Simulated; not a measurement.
# Cu2Te2, PBE +U: a self-consistent calculation at fixed positions

Program: an electronic-structure code (development build), plane waves with its own PAW datasets. The cell is a known structure type with other elements put in, at an estimated volume. It was generated, and needn't be a real material.

## Input

Lengths are in Å, energies in eV and positions fractional. Keys for the starting density, mixing and convergence are left out.

```yaml
crystal:
  lattice:
    - [5.77020164, 2.88510082, 2.88510082]
    - [2.88510082, 5.77020164, 2.88510082]
    - [2.88510082, 2.88510082, 5.77020164]
  atoms:
    - { symbol: Cu, position: [0.0, 0.0, 0.0], spin: 1.0 }
    - { symbol: Cu, position: [0.5, 0.5, 0.5], spin: 1.0 }
    - { symbol: Te, position: [0.25, 0.25, 0.25] }
    - { symbol: Te, position: [0.75, 0.75, 0.75] }
kpoints:
  mp_grid: { grid: [5, 5, 5], shift: [0.5, 0.5, 0.5] }
magnetization:
  spin_polarized: true
scf:
  occupations: { method: fermi_dirac, width: 0.0673 }
hamiltonian:
  pseudopotentials: { kind: paw }
  xc: pbe
  hubbard:
    projectors: all-electron-ortho-atomic
    sites: [{ species: Cu, l: d, u_eff: 4.83 }]
basis:
  ecutwfc: 420
```

## Result

- Free energy: -27208.9081 eV per cell, -6802.2270 eV per atom (its zero depends on the PAW datasets)
- Energy extrapolated to zero smearing: -27208.8861 eV per cell
- Valence electrons: 70
- k-points at the start of the run: 19
- Spin: collinear, with every site's spin moment under 0.01 μB

Electrons near each atom are the smooth valence density's integral over a sphere (radii in Å: Cu 1.40, Te 1.40). The spheres may overlap, only waves up to 11 Å⁻¹ are summed, and the values aren't ionic charges.

| Atom | Electrons |
|---|---|
| Cu 1 | 18.22 |
| Cu 2 | 18.22 |
| Te 3 | 13.89 |
| Te 4 | 13.89 |

Long-wave Fourier components of the smooth valence density, as the integral over the cell of the density times exp(-iG·r), in electrons:

| h k l | d, Å | Re | Im |
|---|---|---|---|
| 0 1 1 | 3.331 | 10.1 | 0.00 |
| 1 0 1 | 3.331 | 10.1 | 0.00 |
| 1 1 0 | 3.331 | 10.1 | 0.00 |
| 2 2 2 | 3.331 | 10.1 | 0.00 |
| 1 1 2 | 2.885 | 46.6 | 0.00 |
| 1 2 1 | 2.885 | 46.6 | 0.00 |
| 2 1 1 | 2.885 | 46.6 | 0.00 |
| 0 1 -1 | 2.040 | 35.5 | 0.00 |
| 1 -1 0 | 2.040 | 35.5 | 0.00 |
| 1 0 -1 | 2.040 | 35.5 | 0.00 |
| 2 3 3 | 2.040 | 35.5 | 0.00 |
| 3 2 3 | 2.040 | 35.5 | 0.00 |
| 3 3 2 | 2.040 | 35.5 | 0.00 |
| 0 0 2 | 1.740 | 10.5 | 0.00 |

This state isn't known to be the ground state.
